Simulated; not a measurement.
# Ni2Cr2O8, PBE +U: a self-consistent calculation at fixed positions

Program: an electronic-structure code (development build), plane waves with its own PAW datasets. The cell is strained, with displaced atoms. It was generated, and needn't be a real material.

## Input

Lengths are in Å, energies in eV and positions fractional. Keys for the starting density, mixing and convergence are left out.

```yaml
crystal:
  lattice:
    - [2.710145, 4.08004, -0.028871]
    - [2.706717, -4.077753, -0.023927]
    - [0.058988, 0.003686, -6.076264]
  atoms:
    - { symbol: Ni, position: [0.954541, 0.967608, 0.976233], spin: -2.0 }
    - { symbol: Ni, position: [0.014238, 0.998979, 0.496253], spin: -2.0 }
    - { symbol: Cr, position: [0.333372, 0.625033, 0.73917], spin: 3.0 }
    - { symbol: Cr, position: [0.629863, 0.33487, 0.236643], spin: 3.0 }
    - { symbol: O, position: [0.248432, 0.770316, 0.965098], spin: 0.0 }
    - { symbol: O, position: [0.754495, 0.25788, 0.485806], spin: 0.0 }
    - { symbol: O, position: [0.735624, 0.234784, 0.003448], spin: 0.0 }
    - { symbol: O, position: [0.245349, 0.785254, 0.541798], spin: 0.0 }
    - { symbol: O, position: [0.712831, 0.767395, 0.735954], spin: 0.0 }
    - { symbol: O, position: [0.269615, 0.187268, 0.26766], spin: 0.0 }
    - { symbol: O, position: [0.785224, 0.704932, 0.239066], spin: 0.0 }
    - { symbol: O, position: [0.208031, 0.244485, 0.750262], spin: 0.0 }
kpoints:
  mp_grid: { grid: [4, 4, 3], shift: [0.5, 0.5, 0.0] }
magnetization:
  spin_polarized: true
scf:
  occupations: { method: fermi_dirac }
hamiltonian:
  pseudopotentials: { kind: paw }
  xc: pbe
  hubbard:
    projectors: all-electron-ortho-atomic
    sites:
      - { species: Cr, l: d, u: 6.14, j: 0.43 }
      - { species: Ni, l: d, u: 2.0, j: 0.93 }
basis:
  ecutwfc: 420
```

## Result

- Free energy: -22956.5340 eV per cell, -1913.0445 eV per atom (its zero depends on the PAW datasets)
- Energy extrapolated to zero smearing: -22956.5267 eV per cell
- Valence electrons: 112
- k-points at the start of the run: 24
- Spin: collinear
- Total spin moment of the cell: about -4.0 μB

Electrons near each atom are the smooth valence density's integral over a sphere (radii in Å: Ni 1.38, Cr 1.40, O 0.95). The spheres may overlap, only waves up to 11 Å⁻¹ are summed, and the values aren't ionic charges. The spin moments are the program's own, from other spheres that don't overlap.

| Atom | Electrons | Spin moment, μB |
|---|---|---|
| Ni 1 | 17.87 | -1.41 |
| Ni 2 | 18.18 | -1.34 |
| Cr 3 | 16.48 | -0.67 |
| Cr 4 | 16.48 | -0.61 |
| O 5 | 5.66 | 0.14 |
| O 6 | 5.59 | 0.14 |
| O 7 | 5.69 | 0.10 |
| O 8 | 5.81 | 0.10 |
| O 9 | 5.74 | 0.03 |
| O 10 | 5.80 | 0.04 |
| O 11 | 5.74 | 0.04 |
| O 12 | 5.74 | 0.02 |

Long-wave Fourier components of the smooth valence density, as the integral over the cell of the density times exp(-iG·r), in electrons:

| h k l | d, Å | Re | Im |
|---|---|---|---|
| 0 0 1 | 6.075 | -0.63 | 4.18 |
| 1 0 0 | 4.514 | 17.5 | 1.41 |
| 0 1 0 | 4.511 | 20.4 | 1.50 |
| 1 -1 0 | 4.079 | 22.5 | -4.35 |
| 1 0 1 | 3.653 | 17.0 | 10.2 |
| 0 1 1 | 3.649 | -19.4 | 2.55 |
| 0 1 -1 | 3.595 | 18.4 | 1.69 |
| 1 0 -1 | 3.594 | -19.6 | 3.62 |
| 1 -1 1 | 3.388 | -26.8 | 2.77 |
| 1 -1 -1 | 3.385 | 25.0 | 0.55 |
| 0 0 2 | 3.038 | 7.09 | 1.69 |
| 1 1 0 | 2.708 | 40.5 | 5.07 |
| 1 0 2 | 2.540 | 32.9 | 9.73 |
| 0 1 2 | 2.538 | 35.8 | 8.36 |

This state isn't known to be the ground state.
